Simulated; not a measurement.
# O4CaSnLi2, PBE: a self-consistent calculation at fixed positions

Program: an electronic-structure code (development build), plane waves with its own PAW datasets. The cell is a known structure type with other elements put in, then strained and with its atoms displaced. It was generated, and needn't be a real material.

## Input

Lengths are in Å, energies in eV and positions fractional. Keys for the starting density, mixing and convergence are left out.

```yaml
crystal:
  lattice:
    - [-2.692414, 2.579104, 3.315474]
    - [2.787478, -2.616559, 3.418775]
    - [2.662279, 2.586423, -3.344671]
  atoms:
    - { symbol: O, position: [0.378313, 0.373314, 0.408241] }
    - { symbol: O, position: [0.66095, 0.092757, 0.039365] }
    - { symbol: O, position: [0.991789, 0.941224, 0.625975] }
    - { symbol: O, position: [0.036531, 0.674442, 0.009732] }
    - { symbol: Ca, position: [0.52735, 0.49081, 0.972289] }
    - { symbol: Sn, position: [0.995633, 0.982373, 0.960527] }
    - { symbol: Li, position: [0.767661, 0.244685, 0.500406] }
    - { symbol: Li, position: [0.194161, 0.743695, 0.479981] }
kpoints:
  mp_grid: { grid: [5, 4, 5], shift: [0.0, 0.5, 0.5] }
magnetization:
  spin_polarized: false
scf:
  occupations: { method: fermi_dirac, width: 0.0291 }
  lower_state_search: "off"
hamiltonian:
  pseudopotentials: { kind: paw }
  xc: pbe
basis:
  ecutwfc: 420
```

## Result

- Free energy: -10521.9999 eV per cell, -1315.2500 eV per atom (its zero depends on the PAW datasets)
- Energy extrapolated to zero smearing: -10521.9999 eV per cell
- Valence electrons: 54
- k-points at the start of the run: 50
- Spin: not polarised

Electrons near each atom are the smooth valence density's integral over a sphere (radii in Å: O 0.95, Ca 1.40, Sn 1.40, Li 1.40). The spheres may overlap, only waves up to 11 Å⁻¹ are summed, and the values aren't ionic charges.

| Atom | Electrons |
|---|---|
| O 1 | 5.69 |
| O 2 | 5.71 |
| O 3 | 6.10 |
| O 4 | 5.89 |
| Ca 5 | 8.49 |
| Sn 6 | 14.56 |
| Li 7 | 3.47 |
| Li 8 | 4.00 |

Long-wave Fourier components of the smooth valence density, as its integral over the cell times exp(-iG·r), in electrons:

| h k l | d, Å | Re | Im |
|---|---|---|---|
| 0 1 0 | 4.293 | 6.26 | 0.61 |
| 1 0 -1 | 4.179 | 5.57 | 0.03 |
| 0 1 -1 | 4.120 | 8.10 | -1.45 |
| 1 0 0 | 4.076 | 7.87 | 1.46 |
| 1 -1 0 | 3.769 | 13.9 | -6.24 |
| 0 0 1 | 3.728 | 13.6 | 2.41 |
| 1 1 -1 | 3.366 | 3.64 | -2.30 |
| 1 -1 -1 | 2.724 | 1.12 | -6.57 |
| 1 -1 1 | 2.583 | 3.87 | 2.58 |
| 0 2 -1 | 2.545 | 13.3 | -14.7 |
| 1 1 0 | 2.512 | 17.8 | 14.5 |
| 1 1 -2 | 2.485 | 12.7 | 8.07 |
| 2 0 -1 | 2.478 | 12.0 | -14.8 |
| 1 -2 0 | 2.300 | -3.29 | 3.14 |

This state isn't known to be the ground state.
